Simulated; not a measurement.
# K2NaAlF6, r2SCAN: a self-consistent calculation at fixed positions

Program: an electronic-structure code (development build), plane waves with its own PAW datasets. The cell is a known structure type with other elements put in, at an estimated volume, with no exact symmetry. It was generated, and needn't be a real material.

## Input

Lengths are in Å, energies in eV and positions fractional. Keys for the starting density, mixing and convergence are left out.

```yaml
crystal:
  lattice:
    - [0.00852278, 4.06826848, 4.06269327]
    - [4.05482054, 0.00945418, 4.06176289]
    - [4.05201415, 4.0645317, 0.01225956]
  atoms:
    - { symbol: K, position: [0.217004, 0.259584, 0.312554] }
    - { symbol: K, position: [0.780178, 0.72504, 0.730172] }
    - { symbol: Na, position: [0.529592, 0.524472, 0.442197] }
    - { symbol: Al, position: [0.011942, 0.995898, 0.014181] }
    - { symbol: F, position: [0.802936, 0.235754, 0.220573] }
    - { symbol: F, position: [0.208876, 0.812532, 0.24052] }
    - { symbol: F, position: [0.222076, 0.755083, 0.813992] }
    - { symbol: F, position: [0.771697, 0.234059, 0.772682] }
    - { symbol: F, position: [0.23314, 0.213962, 0.78048] }
    - { symbol: F, position: [0.740928, 0.77266, 0.281958] }
kpoints:
  mp_grid: { grid: [4, 4, 4], shift: [0.0, 0.5, 0.0] }
magnetization:
  spin_polarized: false
scf:
  occupations: { method: fermi_dirac, width: 0.0979 }
  lower_state_search: "off"
hamiltonian:
  pseudopotentials: { kind: paw }
  xc: r2scan
basis:
  ecutwfc: 500
```

## Result

- Free energy: -9988.8953 eV per cell, -998.8895 eV per atom (its zero depends on the PAW datasets)
- Energy extrapolated to zero smearing: -9988.8953 eV per cell
- Valence electrons: 72
- k-points at the start of the run: 32
- Spin: not polarised

Electrons near each atom are the smooth valence density's integral over a sphere (radii in Å: K 1.40, Na 1.40, Al 1.40, F 0.96). The spheres may overlap, only waves up to 11 Å⁻¹ are summed, and the values aren't ionic charges.

| Atom | Electrons |
|---|---|
| K 1 | 7.85 |
| K 2 | 7.85 |
| Na 3 | 8.80 |
| Al 4 | 4.42 |
| F 5 | 6.81 |
| F 6 | 6.83 |
| F 7 | 6.79 |
| F 8 | 6.76 |
| F 9 | 6.80 |
| F 10 | 6.78 |

Long-wave Fourier components of the smooth valence density, as the integral over the cell of the density times exp(-iG·r), in electrons:

| h k l | d, Å | Re | Im |
|---|---|---|---|
| 1 1 1 | 4.695 | 0.52 | -0.98 |
| 1 0 0 | 4.681 | 2.47 | 1.30 |
| 0 1 0 | 4.680 | -1.51 | 0.75 |
| 0 0 1 | 4.676 | -4.39 | -2.77 |
| 1 0 1 | 4.062 | 8.51 | -1.30 |
| 1 1 0 | 4.056 | 7.95 | -6.44 |
| 0 1 1 | 4.049 | 9.10 | -0.79 |
| 2 1 1 | 2.875 | 5.83 | -3.77 |
| 1 2 1 | 2.870 | 5.75 | -2.36 |
| 1 1 2 | 2.870 | 4.96 | 2.18 |
| 1 -1 0 | 2.866 | 6.94 | -1.13 |
| 0 1 -1 | 2.865 | 5.33 | -1.50 |
| 1 0 -1 | 2.862 | 5.54 | -4.37 |
| 2 1 2 | 2.452 | -7.44 | -1.44 |

This state isn't known to be the ground state.
